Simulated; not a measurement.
# Cr2S2O8, a composed functional: a self-consistent calculation at fixed positions

Program: an electronic-structure code (development build), plane waves with its own PAW datasets. The cell is a known structure type with other elements put in, at an estimated volume. It was generated, and needn't be a real material.

## Input

Lengths are in Å, energies in eV and positions fractional. Keys for the starting density, mixing and convergence are left out.

```yaml
crystal:
  lattice:
    - [5.06319439, 0.0, 0.0]
    - [-2.50030138, 4.39681641, 0.0]
    - [0.0, 0.0, 8.27343917]
  atoms:
    - { symbol: Cr, position: [0.3539, 0.6361, 0.0625] }
    - { symbol: Cr, position: [0.6461, 0.3639, 0.5625] }
    - { symbol: S, position: [0.3137, 0.6982, 0.4371] }
    - { symbol: S, position: [0.6863, 0.3018, 0.9371] }
    - { symbol: O, position: [0.3346, 0.6673, 0.2621] }
    - { symbol: O, position: [0.6654, 0.3327, 0.7621] }
    - { symbol: O, position: [0.545, 0.978, 0.9774] }
    - { symbol: O, position: [0.455, 0.022, 0.4774] }
    - { symbol: O, position: [0.007, 0.451, 0.9837] }
    - { symbol: O, position: [0.993, 0.549, 0.4837] }
    - { symbol: O, position: [0.535, 0.441, 0.0247] }
    - { symbol: O, position: [0.465, 0.559, 0.5247] }
kpoints:
  mp_grid: { grid: [4, 4, 2], shift: [0.0, 0.5, 0.0] }
magnetization:
  spin_polarized: false
scf:
  occupations: { method: gaussian, width: 0.1935 }
  lower_state_search: "off"
hamiltonian:
  pseudopotentials: { kind: paw }
  xc: { exchange: rpbe, correlation: pbe }
basis:
  ecutwfc: 420
```

## Result

- Free energy: -13113.4265 eV per cell, -1092.7855 eV per atom (its zero depends on the PAW datasets)
- Energy extrapolated to zero smearing: -13113.3620 eV per cell
- Valence electrons: 88
- k-points at the start of the run: 16
- Spin: not polarised

Electrons near each atom are the smooth valence density's integral over a sphere (radii in Å: Cr 1.40, S 1.32, O 0.95). The spheres may overlap, only waves up to 11 Å⁻¹ are summed, and the values aren't ionic charges.

| Atom | Electrons |
|---|---|
| Cr 1 | 16.68 |
| Cr 2 | 16.68 |
| S 3 | 10.51 |
| S 4 | 10.51 |
| O 5 | 6.14 |
| O 6 | 6.14 |
| O 7 | 6.15 |
| O 8 | 6.15 |
| O 9 | 6.15 |
| O 10 | 6.15 |
| O 11 | 6.14 |
| O 12 | 6.14 |

Long-wave Fourier components of the smooth valence density, as its integral over the cell times exp(-iG·r), in electrons:

| h k l | d, Å | Re | Im |
|---|---|---|---|
| 1 0 0 | 4.401 | -31.9 | 0.00 |
| 0 1 0 | 4.397 | -31.9 | 0.00 |
| 1 -1 0 | 4.374 | -26.0 | 0.00 |
| 0 0 2 | 4.137 | 40.2 | -7.26 |
| 1 0 1 | 3.886 | -17.6 | -5.05 |
| 1 0 -1 | 3.886 | 17.6 | -5.05 |
| 0 1 1 | 3.883 | 16.9 | 3.34 |
| 0 1 -1 | 3.883 | -16.9 | 3.34 |
| 1 -1 1 | 3.867 | 16.6 | 16.8 |
| 1 -1 -1 | 3.867 | -16.6 | 16.8 |
| 1 0 2 | 3.014 | -12.7 | 8.27 |
| 1 0 -2 | 3.014 | -12.7 | -8.27 |
| 0 1 2 | 3.013 | -13.2 | 10.4 |
| 0 1 -2 | 3.013 | -13.2 | -10.4 |

This state isn't known to be the ground state.
